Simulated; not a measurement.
# F6HoAsCs2, a composed functional: a self-consistent calculation at fixed positions

Program: an electronic-structure code (development build), plane waves with its own PAW datasets. The cell is a known structure type with other elements put in, then strained and with its atoms displaced. It was generated, and needn't be a real material.

## Input

Lengths are in Å, energies in eV and positions fractional. Keys for the starting density, mixing and convergence are left out.

```yaml
crystal:
  lattice:
    - [0.00109, 4.611018, 4.576084]
    - [4.463705, 0.030953, 4.546222]
    - [4.584355, 4.701806, -0.089697]
  atoms:
    - { symbol: F, position: [0.758782, 0.226211, 0.234437] }
    - { symbol: F, position: [0.231204, 0.812006, 0.220472] }
    - { symbol: F, position: [0.21491, 0.755099, 0.806988] }
    - { symbol: F, position: [0.785752, 0.184711, 0.809539] }
    - { symbol: F, position: [0.237466, 0.189654, 0.742973] }
    - { symbol: F, position: [0.756378, 0.812035, 0.217263] }
    - { symbol: Ho, position: [0.536439, 0.478621, 0.48515] }
    - { symbol: As, position: [0.039418, 0.982813, 0.023262] }
    - { symbol: Cs, position: [0.261146, 0.255088, 0.260127] }
    - { symbol: Cs, position: [0.728913, 0.730952, 0.763969] }
kpoints:
  mp_grid: { grid: [4, 4, 4], shift: [0.0, 0.0, 0.0] }
magnetization:
  spin_polarized: false
scf:
  occupations: { method: fermi_dirac, width: 0.0351 }
  lower_state_search: standard
hamiltonian:
  pseudopotentials: { kind: paw }
  xc: { exchange: r2scan, correlation: pbe }
basis:
  ecutwfc: 500
```

## Result

- Free energy: -32425.3771 eV per cell, -3242.5377 eV per atom (its zero depends on the PAW datasets)
- Energy extrapolated to zero smearing: -32425.3085 eV per cell
- Valence electrons: 96
- k-points at the start of the run: 36
- Spin: not polarised

Electrons near each atom are the smooth valence density's integral over a sphere (radii in Å: F 0.96, Ho 1.40, As 1.40, Cs 1.40). The spheres may overlap, only waves up to 11 Å⁻¹ are summed, and the values aren't ionic charges.

| Atom | Electrons |
|---|---|
| F 1 | 6.76 |
| F 2 | 6.81 |
| F 3 | 6.73 |
| F 4 | 6.72 |
| F 5 | 6.76 |
| F 6 | 6.73 |
| Ho 7 | 18.93 |
| As 8 | 14.45 |
| Cs 9 | 6.71 |
| Cs 10 | 6.70 |

Long-wave Fourier components of the smooth valence density, as its integral over the cell times exp(-iG·r), in electrons:

| h k l | d, Å | Re | Im |
|---|---|---|---|
| 0 0 1 | 5.416 | 2.75 | -4.09 |
| 1 1 1 | 5.276 | 4.17 | -2.77 |
| 1 0 0 | 5.276 | -1.28 | 1.05 |
| 0 1 0 | 5.227 | 5.45 | -1.03 |
| 1 0 1 | 4.639 | 31.3 | -3.44 |
| 1 1 0 | 4.604 | 31.7 | -2.91 |
| 0 1 1 | 4.521 | 30.4 | 4.93 |
| 0 1 -1 | 3.289 | 23.6 | 6.57 |
| 1 1 2 | 3.281 | 20.4 | 3.12 |
| 1 0 -1 | 3.269 | 20.6 | -5.46 |
| 2 1 1 | 3.248 | 19.7 | -6.76 |
| 1 -1 0 | 3.196 | 19.8 | -8.03 |
| 1 2 1 | 3.185 | 21.9 | -2.84 |
| 1 0 2 | 2.826 | -7.28 | -3.09 |

This state isn't known to be the ground state.
